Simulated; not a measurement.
# MnCd3O6NiMoSr2, PBE: a self-consistent calculation at fixed positions

Program: an electronic-structure code (development build), plane waves with its own PAW datasets. The cell is a stack of two films. It was generated, and needn't be a real material.

## Input

Lengths are in Å, energies in eV and positions fractional. Keys for the starting density, mixing and convergence are left out.

```yaml
crystal:
  lattice:
    - [5.158243, -0.00308, -0.003484]
    - [-0.00308, 5.155359, -0.026308]
    - [-0.006191, -0.046754, 9.19366]
  atoms:
    - { symbol: Mn, position: [0.672115, 0.344397, 0.358417] }
    - { symbol: Cd, position: [0.648411, 0.36099, 0.119765] }
    - { symbol: Cd, position: [0.138019, 0.366069, 0.342189] }
    - { symbol: Cd, position: [0.656518, 0.881337, 0.35544] }
    - { symbol: O, position: [0.851331, 0.381978, 0.635615] }
    - { symbol: O, position: [0.342732, 0.889752, 0.628207] }
    - { symbol: Ni, position: [0.300631, 0.874844, 0.891177] }
    - { symbol: Mo, position: [0.848381, 0.412008, 0.880652] }
    - { symbol: Sr, position: [0.332584, 0.400359, 0.630915] }
    - { symbol: Sr, position: [0.810773, 0.891203, 0.628212] }
    - { symbol: O, position: [0.063646, 0.697076, 0.897692] }
    - { symbol: O, position: [0.087807, 0.167247, 0.885411] }
    - { symbol: O, position: [0.583322, 0.154369, 0.868753] }
    - { symbol: O, position: [0.553804, 0.592994, 0.888938] }
kpoints:
  mp_grid: { grid: [4, 4, 2], shift: [0.5, 0.0, 0.0] }
magnetization:
  spin_polarized: false
scf:
  occupations: { method: fermi_dirac }
  lower_state_search: "off"
hamiltonian:
  pseudopotentials: { kind: paw }
  xc: pbe
basis:
  ecutwfc: 420
```

## Result

- Free energy: -49945.2991 eV per cell, -3567.5214 eV per atom (its zero depends on the PAW datasets)
- Energy extrapolated to zero smearing: -49945.1176 eV per cell
- Valence electrons: 163
- k-points at the start of the run: 16
- Spin: not polarised

Electrons near each atom are the smooth valence density's integral over a sphere (radii in Å: Mn 1.40, Cd 1.40, O 0.95, Ni 1.38, Mo 1.40, Sr 1.40). The spheres may overlap, only waves up to 11 Å⁻¹ are summed, and the values aren't ionic charges.

| Atom | Electrons |
|---|---|
| Mn 1 | 14.81 |
| Cd 2 | 19.05 |
| Cd 3 | 18.84 |
| Cd 4 | 18.87 |
| O 5 | 5.58 |
| O 6 | 5.54 |
| Ni 7 | 19.12 |
| Mo 8 | 14.17 |
| Sr 9 | 8.14 |
| Sr 10 | 8.16 |
| O 11 | 5.99 |
| O 12 | 5.77 |
| O 13 | 5.68 |
| O 14 | 5.77 |

Long-wave Fourier components of the smooth valence density, as its integral over the cell times exp(-iG·r), in electrons:

| h k l | d, Å | Re | Im |
|---|---|---|---|
| 0 0 1 | 9.193 | 2.84 | 1.80 |
| 1 0 0 | 5.158 | -14.4 | 20.1 |
| 0 1 0 | 5.155 | -15.6 | -20.5 |
| 0 0 2 | 4.597 | -7.40 | 49.4 |
| 0 1 -1 | 4.516 | 16.5 | -12.0 |
| 1 0 -1 | 4.501 | -23.6 | -14.2 |
| 1 0 1 | 4.496 | 19.2 | 4.65 |
| 0 1 1 | 4.477 | -23.6 | 14.5 |
| 1 -1 0 | 3.648 | -24.0 | -4.62 |
| 1 1 0 | 3.644 | 4.38 | -17.9 |
| 0 1 -2 | 3.448 | 8.77 | 0.10 |
| 1 0 -2 | 3.434 | -7.61 | -8.08 |
| 1 0 2 | 3.429 | 6.48 | 1.86 |
| 0 1 2 | 3.414 | -2.68 | 13.8 |

This state isn't known to be the ground state.
